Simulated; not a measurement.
# Zr2N2Br2Ti2As2Te2, r2SCAN: a self-consistent calculation at fixed positions

Program: an electronic-structure code (development build), plane waves with its own PAW datasets. The cell is a stack of two films. It was generated, and needn't be a real material.

## Input

Lengths are in Å, energies in eV and positions fractional. Keys for the starting density, mixing and convergence are left out.

```yaml
crystal:
  lattice:
    - [7.70477, 0.035821, -0.08079]
    - [0.418772, -3.58412, 0.043283]
    - [-0.093156, -0.124132, 9.126234]
  atoms:
    - { symbol: Zr, position: [0.551494, 0.578699, 0.136345] }
    - { symbol: Zr, position: [0.410018, 0.048001, 0.381379] }
    - { symbol: "N", position: [0.438053, 0.059453, 0.145472] }
    - { symbol: "N", position: [0.52232, 0.501382, 0.356303] }
    - { symbol: Br, position: [0.843325, 0.043338, 0.136676] }
    - { symbol: Br, position: [0.118813, 0.556024, 0.344196] }
    - { symbol: Ti, position: [0.310497, 0.111511, 0.821792] }
    - { symbol: Ti, position: [0.738976, 0.917598, 0.688705] }
    - { symbol: As, position: [0.621013, 0.45826, 0.876934] }
    - { symbol: As, position: [0.42069, 0.550347, 0.637645] }
    - { symbol: Te, position: [0.019229, 0.722332, 0.888405] }
    - { symbol: Te, position: [0.029245, 0.283209, 0.629933] }
kpoints:
  mp_grid: { grid: [3, 5, 2], shift: [0.0, 0.5, 0.5] }
magnetization:
  spin_polarized: false
scf:
  occupations: { method: fermi_dirac }
  lower_state_search: "off"
hamiltonian:
  pseudopotentials: { kind: paw }
  xc: r2scan
basis:
  ecutwfc: 500
```

## Result

- Free energy: -43480.2906 eV per cell, -3623.3576 eV per atom (its zero depends on the PAW datasets)
- Energy extrapolated to zero smearing: -43480.1887 eV per cell
- Valence electrons: 134
- k-points at the start of the run: 15
- Spin: not polarised

Electrons near each atom are the smooth valence density's integral over a sphere (radii in Å: Zr 1.40, N 1.02, Br 1.40, Ti 1.40, As 1.40, Te 1.40). The spheres may overlap, only waves up to 11 Å⁻¹ are summed, and the values aren't ionic charges.

| Atom | Electrons |
|---|---|
| Zr 1 | 10.76 |
| Zr 2 | 10.41 |
| N 3 | 5.08 |
| N 4 | 5.11 |
| Br 5 | 6.18 |
| Br 6 | 6.17 |
| Ti 7 | 10.74 |
| Ti 8 | 10.71 |
| As 9 | 14.28 |
| As 10 | 14.21 |
| Te 11 | 14.16 |
| Te 12 | 14.20 |

Long-wave Fourier components of the smooth valence density, as its integral over the cell times exp(-iG·r), in electrons:

| h k l | d, Å | Re | Im |
|---|---|---|---|
| 0 0 1 | 9.122 | 2.57 | 28.3 |
| 1 0 0 | 7.655 | -18.6 | -3.18 |
| 1 0 -1 | 5.933 | 1.68 | 0.30 |
| 1 0 1 | 5.797 | -0.93 | 24.9 |
| 0 0 2 | 4.561 | -18.3 | 0.59 |
| 1 0 -2 | 3.960 | -2.42 | -0.65 |
| 1 0 2 | 3.878 | 14.2 | 0.51 |
| 2 0 0 | 3.828 | 28.3 | -0.25 |
| 0 1 0 | 3.585 | -11.9 | -0.49 |
| 2 0 -1 | 3.560 | -5.35 | -6.85 |
| 2 0 1 | 3.500 | 0.69 | -15.7 |
| 1 1 0 | 3.396 | 3.69 | -1.46 |
| 0 1 1 | 3.368 | 0.90 | 2.61 |
| 0 1 -1 | 3.307 | -1.78 | 13.5 |

This state isn't known to be the ground state.
